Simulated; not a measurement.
# YHg, a composed functional: a self-consistent calculation at fixed positions

Program: an electronic-structure code (development build), plane waves with its own PAW datasets. The cell is a known structure type with other elements put in, then strained and with its atoms displaced. It was generated, and needn't be a real material.

## Input

Lengths are in Å, energies in eV and positions fractional. Keys for the starting density, mixing and convergence are left out.

```yaml
crystal:
  lattice:
    - [3.555005, -0.006147, -0.037083]
    - [-0.006147, 3.828816, 0.017029]
    - [-0.037083, 0.017029, 3.822723]
  atoms:
    - { symbol: "Y", position: [0.49952, 0.489039, 0.49485] }
    - { symbol: Hg, position: [0.00794, 0.010807, 0.991672] }
kpoints:
  mp_grid: { grid: [5, 5, 5], shift: [0.0, 0.5, 0.5] }
magnetization:
  spin_polarized: false
scf:
  occupations: { method: fermi_dirac, width: 0.0161 }
  lower_state_search: "off"
hamiltonian:
  pseudopotentials: { kind: paw }
  xc:
    exchange: { pbe: { weight: 1.0, kappa: 0.887, mu: 0.1784 } }
    correlation: lyp
basis:
  ecutwfc: 420
```

## Result

- Free energy: -17556.6512 eV per cell, -8778.3256 eV per atom (its zero depends on the PAW datasets)
- Energy extrapolated to zero smearing: -17556.6503 eV per cell
- Valence electrons: 31
- k-points at the start of the run: 63
- Spin: not polarised

Electrons near each atom are the smooth valence density's integral over a sphere (radii in Å: Y 1.40, Hg 1.40). The spheres may overlap, only waves up to 11 Å⁻¹ are summed, and the values aren't ionic charges.

| Atom | Electrons |
|---|---|
| Y 1 | 8.79 |
| Hg 2 | 18.70 |

Long-wave Fourier components of the smooth valence density, as its integral over the cell times exp(-iG·r), in electrons:

| h k l | d, Å | Re | Im |
|---|---|---|---|
| 0 1 0 | 3.829 | 8.21 | -1.47 |
| 0 0 1 | 3.822 | 8.20 | 0.56 |
| 1 0 0 | 3.554 | 8.03 | -0.73 |
| 0 1 1 | 2.717 | 15.9 | 0.29 |
| 0 1 -1 | 2.693 | 15.7 | -1.19 |
| 1 0 -1 | 2.629 | 15.4 | -1.25 |
| 1 -1 0 | 2.609 | 15.3 | -0.09 |
| 1 1 0 | 2.601 | 15.1 | -0.97 |
| 1 0 1 | 2.577 | 15.1 | 0.18 |
| 1 -1 -1 | 2.176 | 5.28 | 0.04 |
| 1 1 -1 | 2.159 | 5.09 | -1.59 |
| 1 1 1 | 2.142 | 5.16 | -0.90 |
| 1 -1 1 | 2.134 | 5.12 | 0.70 |
| 0 2 0 | 1.914 | 9.64 | -0.62 |

This state isn't known to be the ground state.
